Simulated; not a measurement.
# CsBeP2S7, a composed functional: a self-consistent calculation at fixed positions

Program: an electronic-structure code (development build), plane waves with its own PAW datasets. The cell is a known structure type with other elements put in, at an estimated volume. It was generated, and needn't be a real material.

## Input

Lengths are in Å, energies in eV and positions fractional. Keys for the starting density, mixing and convergence are left out.

```yaml
crystal:
  lattice:
    - [4.307511, 4.788793, 0.0]
    - [4.307511, -4.788793, 0.0]
    - [0.892444, 0.0, -6.713611]
  atoms:
    - { symbol: Cs, position: [0.89716, 0.10284, 0.0] }
    - { symbol: Be, position: [0.48837, 0.51163, 0.5] }
    - { symbol: P, position: [0.94007, 0.66113, 0.5753] }
    - { symbol: P, position: [0.33887, 0.05993, 0.4247] }
    - { symbol: S, position: [0.67587, 0.64289, 0.7663] }
    - { symbol: S, position: [0.35711, 0.32413, 0.2337] }
    - { symbol: S, position: [0.84387, 0.52393, 0.3352] }
    - { symbol: S, position: [0.47607, 0.15613, 0.6648] }
    - { symbol: S, position: [0.17438, 0.54942, 0.7166] }
    - { symbol: S, position: [0.45058, 0.82562, 0.2834] }
    - { symbol: S, position: [0.0073, 0.9927, 0.5] }
kpoints:
  mp_grid: { grid: [3, 3, 3], shift: [0.5, 0.5, 0.5] }
magnetization:
  spin_polarized: false
scf:
  occupations: { method: fermi_dirac }
  lower_state_search: "off"
hamiltonian:
  pseudopotentials: { kind: paw }
  xc: { exchange: r2scan, correlation: pbesol }
basis:
  ecutwfc: 500
```

## Result

- Free energy: -13678.8500 eV per cell, -1243.5318 eV per atom (its zero depends on the PAW datasets)
- Energy extrapolated to zero smearing: -13678.7467 eV per cell
- Valence electrons: 63
- k-points at the start of the run: 10
- Spin: not polarised

Electrons near each atom are the smooth valence density's integral over a sphere (radii in Å: Cs 1.40, Be 1.31, P 1.39, S 1.32). The spheres may overlap, only waves up to 11 Å⁻¹ are summed, and the values aren't ionic charges.

| Atom | Electrons |
|---|---|
| Cs 1 | 6.69 |
| Be 2 | 1.50 |
| P 3 | 5.55 |
| P 4 | 5.55 |
| S 5 | 5.44 |
| S 6 | 5.44 |
| S 7 | 5.42 |
| S 8 | 5.42 |
| S 9 | 5.45 |
| S 10 | 5.45 |
| S 11 | 5.51 |

Long-wave Fourier components of the smooth valence density, as its integral over the cell times exp(-iG·r), in electrons:

| h k l | d, Å | Re | Im |
|---|---|---|---|
| 0 0 1 | 6.714 | -12.9 | 0.00 |
| 0 1 0 | 6.374 | 0.49 | 0.10 |
| 1 0 0 | 6.374 | 0.49 | -0.10 |
| 0 1 1 | 4.868 | -1.77 | -7.69 |
| 1 0 1 | 4.868 | -1.77 | 7.69 |
| 1 -1 0 | 4.789 | 4.28 | -4.56 |
| 0 1 -1 | 4.411 | 3.58 | -1.33 |
| 1 0 -1 | 4.411 | 3.58 | 1.33 |
| 1 1 0 | 4.270 | -4.90 | 0.00 |
| 1 -1 1 | 3.899 | 1.03 | 11.1 |
| 1 -1 -1 | 3.899 | 1.03 | 11.1 |
| 1 1 1 | 3.839 | -0.30 | 0.00 |
| 1 1 -1 | 3.405 | 10.3 | 0.00 |
| 0 0 2 | 3.357 | -5.16 | 0.00 |

This state isn't known to be the ground state.
